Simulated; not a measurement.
# Bi4S4Br4, a composed functional: a self-consistent calculation at fixed positions

Program: an electronic-structure code (development build), plane waves with its own PAW datasets. The cell is a known structure type with other elements put in, at an estimated volume, with no exact symmetry. It was generated, and needn't be a real material.

## Input

Lengths are in Å, energies in eV and positions fractional. Keys for the starting density, mixing and convergence are left out.

```yaml
crystal:
  lattice:
    - [8.19266156, -0.16434007, 0.14855283]
    - [-0.19876538, 9.22023972, -0.38559584]
    - [0.07427641, -0.15940643, 4.03690126]
  atoms:
    - { symbol: Bi, position: [0.141272, 0.118662, 0.260002] }
    - { symbol: Bi, position: [0.86307, 0.857957, 0.795342] }
    - { symbol: Bi, position: [0.637543, 0.356121, 0.236777] }
    - { symbol: Bi, position: [0.342864, 0.656467, 0.790788] }
    - { symbol: S, position: [0.822671, 0.024144, 0.197933] }
    - { symbol: S, position: [0.202778, 0.973475, 0.756757] }
    - { symbol: S, position: [0.307331, 0.46616, 0.251762] }
    - { symbol: S, position: [0.723985, 0.543216, 0.734597] }
    - { symbol: Br, position: [0.487598, 0.820559, 0.267815] }
    - { symbol: Br, position: [0.530886, 0.16636, 0.716533] }
    - { symbol: Br, position: [0.985442, 0.687236, 0.237234] }
    - { symbol: Br, position: [0.009264, 0.304545, 0.755063] }
kpoints:
  mp_grid: { grid: [3, 2, 5], shift: [0.0, 0.0, 0.0] }
magnetization:
  spin_polarized: false
scf:
  occupations: { method: fermi_dirac }
  lower_state_search: "off"
hamiltonian:
  pseudopotentials: { kind: paw }
  xc:
    exchange: { pbe: { weight: 1.0, kappa: 1.086, mu: 0.1524 } }
    correlation: pbe
basis:
  ecutwfc: 420
```

## Result

- Free energy: -63680.2253 eV per cell, -5306.6854 eV per atom (its zero depends on the PAW datasets)
- Energy extrapolated to zero smearing: -63680.2232 eV per cell
- Valence electrons: 112
- k-points at the start of the run: 16
- Spin: not polarised

Electrons near each atom are the smooth valence density's integral over a sphere (radii in Å: Bi 1.40, S 1.32, Br 1.40). The spheres may overlap, only waves up to 11 Å⁻¹ are summed, and the values aren't ionic charges.

| Atom | Electrons |
|---|---|
| Bi 1 | 12.81 |
| Bi 2 | 12.96 |
| Bi 3 | 12.63 |
| Bi 4 | 12.65 |
| S 5 | 5.57 |
| S 6 | 5.43 |
| S 7 | 5.22 |
| S 8 | 5.20 |
| Br 9 | 6.14 |
| Br 10 | 6.12 |
| Br 11 | 6.12 |
| Br 12 | 6.09 |

Long-wave Fourier components of the smooth valence density, as its integral over the cell times exp(-iG·r), in electrons:

| h k l | d, Å | Re | Im |
|---|---|---|---|
| 0 1 0 | 9.193 | 4.06 | 2.49 |
| 1 0 0 | 8.184 | 2.43 | -0.32 |
| 1 -1 0 | 6.236 | 14.6 | -2.73 |
| 1 1 0 | 5.996 | 18.1 | -0.23 |
| 0 2 0 | 4.596 | -5.14 | -0.80 |
| 2 0 0 | 4.092 | -4.36 | 0.93 |
| 1 -2 0 | 4.077 | 25.5 | 0.15 |
| 0 0 1 | 4.025 | 5.65 | -0.45 |
| 1 2 0 | 3.942 | -20.8 | -2.62 |
| 0 1 -1 | 3.800 | 17.5 | 3.93 |
| 2 -1 0 | 3.794 | 32.3 | 1.11 |
| 2 1 0 | 3.685 | -27.3 | -2.89 |
| 1 0 1 | 3.661 | 1.54 | 2.95 |
| 0 1 1 | 3.583 | -16.4 | 4.14 |

This state isn't known to be the ground state.
